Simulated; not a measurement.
# Cu4Bi4Ba4, r2SCAN: a self-consistent calculation at fixed positions

Program: an electronic-structure code (development build), plane waves with its own PAW datasets. The cell is a slab in vacuum. It was generated, and needn't be a real material.

## Input

Lengths are in Å, energies in eV and positions fractional. Keys for the starting density, mixing and convergence are left out.

```yaml
crystal:
  lattice:
    - [9.436912, 0.0, 0.0]
    - [-0.07118, -8.240465, 0.0]
    - [0.0, 0.0, 20.08988599]
  atoms:
    - { symbol: Cu, position: [0.752127, 0.427806, 0.42415028] }
    - { symbol: Cu, position: [0.703428, 0.91854, 0.57237589] }
    - { symbol: Cu, position: [0.218317, 0.065478, 0.43148436] }
    - { symbol: Cu, position: [0.24028, 0.565771, 0.57124989] }
    - { symbol: Bi, position: [0.283316, 0.425341, 0.42309847] }
    - { symbol: Bi, position: [0.252368, 0.931485, 0.57509777] }
    - { symbol: Bi, position: [0.761663, 0.114795, 0.44084786] }
    - { symbol: Bi, position: [0.728187, 0.576471, 0.57690153] }
    - { symbol: Ba, position: [0.997538, 0.745706, 0.43726274] }
    - { symbol: Ba, position: [0.017872, 0.243172, 0.56253401] }
    - { symbol: Ba, position: [0.505753, 0.763791, 0.44121495] }
    - { symbol: Ba, position: [0.468974, 0.203676, 0.57120352] }
kpoints:
  mp_grid: { grid: [2, 3, 1], shift: [0.5, 0.0, 0.0] }
magnetization:
  spin_polarized: false
scf:
  occupations: { method: cold, width: 0.0125 }
  lower_state_search: "off"
hamiltonian:
  pseudopotentials: { kind: paw }
  xc: r2scan
efield:
  axis: 3
  dipole_correction: true
basis:
  ecutwfc: 500
```

## Result

- Free energy: -100024.4830 eV per cell, -8335.3736 eV per atom (its zero depends on the PAW datasets)
- Energy extrapolated to zero smearing: -100024.4830 eV per cell
- Valence electrons: 176
- k-points at the start of the run: 3
- Spin: not polarised

Electrons near each atom are the smooth valence density's integral over a sphere (radii in Å: Cu 1.40, Bi 1.40, Ba 1.40). The spheres may overlap, only waves up to 11 Å⁻¹ are summed, and the values aren't ionic charges.

| Atom | Electrons |
|---|---|
| Cu 1 | 18.16 |
| Cu 2 | 18.13 |
| Cu 3 | 18.08 |
| Cu 4 | 18.05 |
| Bi 5 | 12.81 |
| Bi 6 | 12.94 |
| Bi 7 | 12.89 |
| Bi 8 | 12.78 |
| Ba 9 | 7.28 |
| Ba 10 | 7.31 |
| Ba 11 | 7.31 |
| Ba 12 | 7.37 |

Long-wave Fourier components of the smooth valence density, as the integral over the cell of the density times exp(-iG·r), in electrons:

| h k l | d, Å | Re | Im |
|---|---|---|---|
| 0 0 1 | 20.090 | -157 | 1.96 |
| 0 0 2 | 10.045 | 105 | -2.77 |
| 1 0 0 | 9.437 | -4.20 | -2.41 |
| 1 0 1 | 8.541 | 4.46 | -2.01 |
| 1 0 -1 | 8.541 | 2.52 | 6.01 |
| 0 1 0 | 8.241 | 1.07 | -1.92 |
| 0 1 1 | 7.624 | -15.2 | 4.98 |
| 0 1 -1 | 7.624 | 11.6 | -1.42 |
| 1 0 2 | 6.878 | -3.63 | 5.97 |
| 1 0 -2 | 6.878 | 0.34 | -7.90 |
| 0 0 3 | 6.697 | -37.6 | 1.89 |
| 0 1 2 | 6.371 | 27.1 | -6.22 |
| 0 1 -2 | 6.371 | -19.9 | 3.42 |
| 1 -1 0 | 6.234 | 0.12 | 0.87 |

This state isn't known to be the ground state.
